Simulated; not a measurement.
# S4Cu4, r2SCAN: a self-consistent calculation at fixed positions

Program: an electronic-structure code (development build), plane waves with its own PAW datasets. The cell is a known structure type with other elements put in, at an estimated volume. It was generated, and needn't be a real material.

## Input

Lengths are in Å, energies in eV and positions fractional. Keys for the starting density, mixing and convergence are left out.

```yaml
crystal:
  lattice:
    - [10.17338475, 0.0, 0.0]
    - [0.0, 3.68422527, 0.0]
    - [0.0, 0.0, 3.92163358]
  atoms:
    - { symbol: S, position: [0.118, 0.25, 0.103] }
    - { symbol: S, position: [0.382, 0.75, 0.603] }
    - { symbol: S, position: [0.618, 0.25, 0.397] }
    - { symbol: S, position: [0.882, 0.75, 0.897] }
    - { symbol: Cu, position: [0.855, 0.25, 0.479] }
    - { symbol: Cu, position: [0.645, 0.75, 0.979] }
    - { symbol: Cu, position: [0.355, 0.25, 0.021] }
    - { symbol: Cu, position: [0.145, 0.75, 0.521] }
kpoints:
  mp_grid: { grid: [2, 5, 5], shift: [0.0, 0.5, 0.0] }
magnetization:
  spin_polarized: false
scf:
  occupations: { method: fermi_dirac }
  lower_state_search: "off"
hamiltonian:
  pseudopotentials: { kind: paw }
  xc: r2scan
basis:
  ecutwfc: 500
```

## Result

- Free energy: -30146.4480 eV per cell, -3768.3060 eV per atom (its zero depends on the PAW datasets)
- Energy extrapolated to zero smearing: -30146.3318 eV per cell
- Valence electrons: 100
- k-points at the start of the run: 18
- Spin: not polarised

Electrons near each atom are the smooth valence density's integral over a sphere (radii in Å: S 1.32, Cu 1.40). The spheres may overlap, only waves up to 11 Å⁻¹ are summed, and the values aren't ionic charges.

| Atom | Electrons |
|---|---|
| S 1 | 5.18 |
| S 2 | 5.18 |
| S 3 | 5.18 |
| S 4 | 5.18 |
| Cu 5 | 18.13 |
| Cu 6 | 18.13 |
| Cu 7 | 18.13 |
| Cu 8 | 18.13 |

Long-wave Fourier components of the smooth valence density, as its integral over the cell times exp(-iG·r), in electrons:

| h k l | d, Å | Re | Im |
|---|---|---|---|
| 2 0 0 | 5.087 | -15.5 | 0.00 |
| 1 0 1 | 3.659 | -30.0 | 0.00 |
| 1 0 -1 | 3.659 | -30.0 | 0.00 |
| 2 0 1 | 3.106 | 0.76 | 0.00 |
| 2 0 -1 | 3.106 | -0.76 | 0.00 |
| 2 1 0 | 2.984 | 45.9 | 0.00 |
| 2 -1 0 | 2.984 | -45.9 | 0.00 |
| 0 1 1 | 2.685 | -12.1 | 0.00 |
| 0 1 -1 | 2.685 | 12.1 | 0.00 |
| 1 1 1 | 2.596 | -46.5 | 0.00 |
| 1 1 -1 | 2.596 | -46.5 | 0.00 |
| 1 -1 1 | 2.596 | 46.5 | 0.00 |
| 1 -1 -1 | 2.596 | 46.5 | 0.00 |
| 3 0 1 | 2.565 | 45.5 | 0.00 |

This state isn't known to be the ground state.
